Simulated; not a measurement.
# Ru2Cd2S8Li4, r2SCAN: a self-consistent calculation at fixed positions

Program: an electronic-structure code (development build), plane waves with its own PAW datasets. The cell is a known structure type with other elements put in, at an estimated volume. It was generated, and needn't be a real material.

## Input

Lengths are in Å, energies in eV and positions fractional. Keys for the starting density, mixing and convergence are left out.

```yaml
crystal:
  lattice:
    - [7.709004, 0.0, 0.0]
    - [0.0, 6.752489, 0.0]
    - [0.0, 0.0, 6.287555]
  atoms:
    - { symbol: Ru, position: [0.5, 0.16993, 0.80797] }
    - { symbol: Ru, position: [0.0, 0.83007, 0.30797] }
    - { symbol: Cd, position: [0.5, 0.84284, 0.30459] }
    - { symbol: Cd, position: [0.0, 0.15716, 0.80459] }
    - { symbol: S, position: [0.5, 0.18476, 0.1754] }
    - { symbol: S, position: [0.0, 0.81524, 0.6754] }
    - { symbol: S, position: [0.5, 0.84406, 0.6973] }
    - { symbol: S, position: [0.0, 0.15594, 0.1973] }
    - { symbol: S, position: [0.25928, 0.3368, 0.6806] }
    - { symbol: S, position: [0.24072, 0.6632, 0.1806] }
    - { symbol: S, position: [0.74072, 0.3368, 0.6806] }
    - { symbol: S, position: [0.75928, 0.6632, 0.1806] }
    - { symbol: Li, position: [0.2453, 0.3324, 0.304] }
    - { symbol: Li, position: [0.2547, 0.6676, 0.804] }
    - { symbol: Li, position: [0.7547, 0.3324, 0.304] }
    - { symbol: Li, position: [0.7453, 0.6676, 0.804] }
kpoints:
  mp_grid: { grid: [3, 3, 3], shift: [0.0, 0.5, 0.5] }
magnetization:
  spin_polarized: false
scf:
  occupations: { method: fermi_dirac }
  lower_state_search: "off"
hamiltonian:
  pseudopotentials: { kind: paw }
  xc: r2scan
basis:
  ecutwfc: 500
```

## Result

- Free energy: -36395.9169 eV per cell, -2274.7448 eV per atom (its zero depends on the PAW datasets)
- Energy extrapolated to zero smearing: -36395.8901 eV per cell
- Valence electrons: 132
- k-points at the start of the run: 8
- Spin: not polarised

Electrons near each atom are the smooth valence density's integral over a sphere (radii in Å: Ru 1.40, Cd 1.40, S 1.32, Li 1.40). The spheres may overlap, only waves up to 11 Å⁻¹ are summed, and the values aren't ionic charges.

| Atom | Electrons |
|---|---|
| Ru 1 | 15.14 |
| Ru 2 | 15.14 |
| Cd 3 | 18.88 |
| Cd 4 | 18.88 |
| S 5 | 5.43 |
| S 6 | 5.43 |
| S 7 | 5.43 |
| S 8 | 5.43 |
| S 9 | 5.41 |
| S 10 | 5.41 |
| S 11 | 5.41 |
| S 12 | 5.41 |
| Li 13 | 3.07 |
| Li 14 | 3.07 |
| Li 15 | 3.07 |
| Li 16 | 3.07 |

Long-wave Fourier components of the smooth valence density, as its integral over the cell times exp(-iG·r), in electrons:

| h k l | d, Å | Re | Im |
|---|---|---|---|
| 0 1 0 | 6.753 | 27.8 | 0.00 |
| 1 1 0 | 5.079 | 0.00 | -4.06 |
| 1 -1 0 | 5.079 | 0.00 | 4.06 |
| 1 0 1 | 4.872 | 1.38 | 5.97 |
| 1 0 -1 | 4.872 | 1.38 | -5.97 |
| 0 1 1 | 4.602 | 38.5 | -14.2 |
| 0 1 -1 | 4.602 | -38.5 | -14.2 |
| 1 1 1 | 3.951 | 1.56 | 4.92 |
| 1 1 -1 | 3.951 | 1.56 | -4.92 |
| 1 -1 1 | 3.951 | 1.56 | 4.92 |
| 1 -1 -1 | 3.951 | 1.56 | -4.92 |
| 2 0 0 | 3.854 | 45.1 | 0.00 |
| 0 2 0 | 3.376 | -39.3 | 0.00 |
| 2 1 0 | 3.348 | 42.3 | 0.00 |

This state isn't known to be the ground state.
